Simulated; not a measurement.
# Sm2N2CdO2, PBE: a self-consistent calculation at fixed positions

Program: an electronic-structure code (development build), plane waves with its own PAW datasets. The cell is a stack of two films. It was generated, and needn't be a real material.

## Input

Lengths are in Å, energies in eV and positions fractional. Keys for the starting density, mixing and convergence are left out.

```yaml
crystal:
  lattice:
    - [3.652464, 0.000577, 0.005546]
    - [1.826732, 3.165774, 0.00296]
    - [0.014654, 0.000572, 9.579746]
  atoms:
    - { symbol: Sm, position: [0.323314, 0.542654, 0.097065] }
    - { symbol: Sm, position: [0.699208, 0.824775, 0.388006] }
    - { symbol: "N", position: [0.889411, 0.244065, 0.234942] }
    - { symbol: "N", position: [0.322173, 0.546186, 0.507574] }
    - { symbol: Cd, position: [0.521686, 0.742974, 0.800509] }
    - { symbol: O, position: [0.903589, 0.992406, 0.876524] }
    - { symbol: O, position: [0.333247, 0.376215, 0.715427] }
kpoints:
  mp_grid: { grid: [6, 6, 2], shift: [0.0, 0.5, 0.0] }
magnetization:
  spin_polarized: false
scf:
  occupations: { method: fermi_dirac }
  lower_state_search: "off"
hamiltonian:
  pseudopotentials: { kind: paw }
  xc: pbe
basis:
  ecutwfc: 420
```

## Result

- Free energy: -26636.7612 eV per cell, -3805.2516 eV per atom (its zero depends on the PAW datasets)
- Energy extrapolated to zero smearing: -26636.0728 eV per cell
- Valence electrons: 74
- k-points at the start of the run: 36
- Spin: not polarised

Electrons near each atom are the smooth valence density's integral over a sphere (radii in Å: Sm 1.40, N 1.02, Cd 1.40, O 0.95). The spheres may overlap, only waves up to 11 Å⁻¹ are summed, and the values aren't ionic charges.

| Atom | Electrons |
|---|---|
| Sm 1 | 13.78 |
| Sm 2 | 13.82 |
| N 3 | 4.78 |
| N 4 | 4.54 |
| Cd 5 | 19.08 |
| O 6 | 5.56 |
| O 7 | 5.49 |

Long-wave Fourier components of the smooth valence density, as its integral over the cell times exp(-iG·r), in electrons:

| h k l | d, Å | Re | Im |
|---|---|---|---|
| 0 0 1 | 9.580 | 5.28 | 5.31 |
| 0 0 2 | 4.790 | -12.3 | 12.4 |
| 0 0 3 | 3.193 | -14.1 | -21.1 |
| 0 1 0 | 3.166 | -7.16 | 18.8 |
| 1 1 0 | 3.164 | 3.26 | 1.45 |
| 1 0 0 | 3.163 | -17.8 | 0.30 |
| 1 1 1 | 3.007 | 20.2 | -1.31 |
| 1 0 1 | 3.006 | 3.05 | -17.1 |
| 0 1 1 | 3.006 | -9.98 | 1.29 |
| 0 1 -1 | 3.006 | 4.16 | -1.77 |
| 1 1 -1 | 3.002 | 3.09 | -1.75 |
| 1 0 -1 | 3.001 | -3.84 | 4.80 |
| 1 1 2 | 2.643 | 12.9 | 3.22 |
| 1 0 2 | 2.643 | -11.5 | -6.57 |

This state isn't known to be the ground state.
